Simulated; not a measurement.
# Au4Se8Ca4, a composed functional: a self-consistent calculation at fixed positions

Program: an electronic-structure code (development build), plane waves with its own PAW datasets. The cell is a known structure type with other elements put in, at an estimated volume. It was generated, and needn't be a real material.

## Input

Lengths are in Å, energies in eV and positions fractional. Keys for the starting density, mixing and convergence are left out.

```yaml
crystal:
  lattice:
    - [7.220824, 0.0, 0.0]
    - [0.0, 8.64929, 0.0]
    - [-1.824428, 0.0, 6.701134]
  atoms:
    - { symbol: Au, position: [0.2176, 0.6311, 0.0087] }
    - { symbol: Au, position: [0.7824, 0.1311, 0.4913] }
    - { symbol: Au, position: [0.7824, 0.3689, 0.9913] }
    - { symbol: Au, position: [0.2176, 0.8689, 0.5087] }
    - { symbol: Se, position: [0.4157, 0.8314, 0.2506] }
    - { symbol: Se, position: [0.5843, 0.3314, 0.2494] }
    - { symbol: Se, position: [0.5843, 0.1686, 0.7494] }
    - { symbol: Se, position: [0.4157, 0.6686, 0.7506] }
    - { symbol: Ca, position: [0.275, 0.366, 0.488] }
    - { symbol: Ca, position: [0.725, 0.866, 0.012] }
    - { symbol: Ca, position: [0.725, 0.634, 0.512] }
    - { symbol: Ca, position: [0.275, 0.134, 0.988] }
    - { symbol: Se, position: [0.9795, 0.5764, 0.2122] }
    - { symbol: Se, position: [0.0205, 0.0764, 0.2878] }
    - { symbol: Se, position: [0.0205, 0.4236, 0.7878] }
    - { symbol: Se, position: [0.9795, 0.9236, 0.7122] }
kpoints:
  mp_grid: { grid: [3, 2, 3], shift: [0.0, 0.0, 0.0] }
magnetization:
  spin_polarized: false
scf:
  occupations: { method: fermi_dirac, width: 0.0173 }
  lower_state_search: "off"
hamiltonian:
  pseudopotentials: { kind: paw }
  xc: { exchange: r2scan, correlation: pbesol }
basis:
  ecutwfc: 500
```

## Result

- Free energy: -103898.6917 eV per cell, -6493.6682 eV per atom (its zero depends on the PAW datasets)
- Energy extrapolated to zero smearing: -103898.6879 eV per cell
- Valence electrons: 244
- k-points at the start of the run: 10
- Spin: not polarised

Electrons near each atom are the smooth valence density's integral over a sphere (radii in Å: Au 1.40, Se 1.40, Ca 1.40). The spheres may overlap, only waves up to 11 Å⁻¹ are summed, and the values aren't ionic charges.

| Atom | Electrons |
|---|---|
| Au 1 | 17.89 |
| Au 2 | 17.89 |
| Au 3 | 17.89 |
| Au 4 | 17.89 |
| Se 5 | 15.12 |
| Se 6 | 15.12 |
| Se 7 | 15.12 |
| Se 8 | 15.12 |
| Ca 9 | 8.30 |
| Ca 10 | 8.30 |
| Ca 11 | 8.30 |
| Ca 12 | 8.30 |
| Se 13 | 15.15 |
| Se 14 | 15.15 |
| Se 15 | 15.15 |
| Se 16 | 15.15 |

Long-wave Fourier components of the smooth valence density, as its integral over the cell times exp(-iG·r), in electrons:

| h k l | d, Å | Re | Im |
|---|---|---|---|
| 1 0 0 | 6.967 | 16.2 | 0.00 |
| 1 1 0 | 5.426 | 44.9 | 0.00 |
| 1 -1 0 | 5.426 | -44.9 | 0.00 |
| 0 1 1 | 5.297 | -34.7 | 0.00 |
| 0 1 -1 | 5.297 | -34.7 | 0.00 |
| 1 1 -1 | 4.715 | -6.83 | 0.00 |
| 1 -1 -1 | 4.715 | -6.83 | 0.00 |
| 0 2 0 | 4.325 | -4.92 | 0.00 |
| 1 1 1 | 3.849 | -35.1 | 0.00 |
| 1 -1 1 | 3.849 | -35.1 | 0.00 |
| 1 2 0 | 3.674 | 49.5 | 0.00 |
| 1 -2 0 | 3.674 | 49.5 | 0.00 |
| 0 2 1 | 3.634 | 1.72 | 0.00 |
| 0 2 -1 | 3.634 | -1.72 | 0.00 |

This state isn't known to be the ground state.
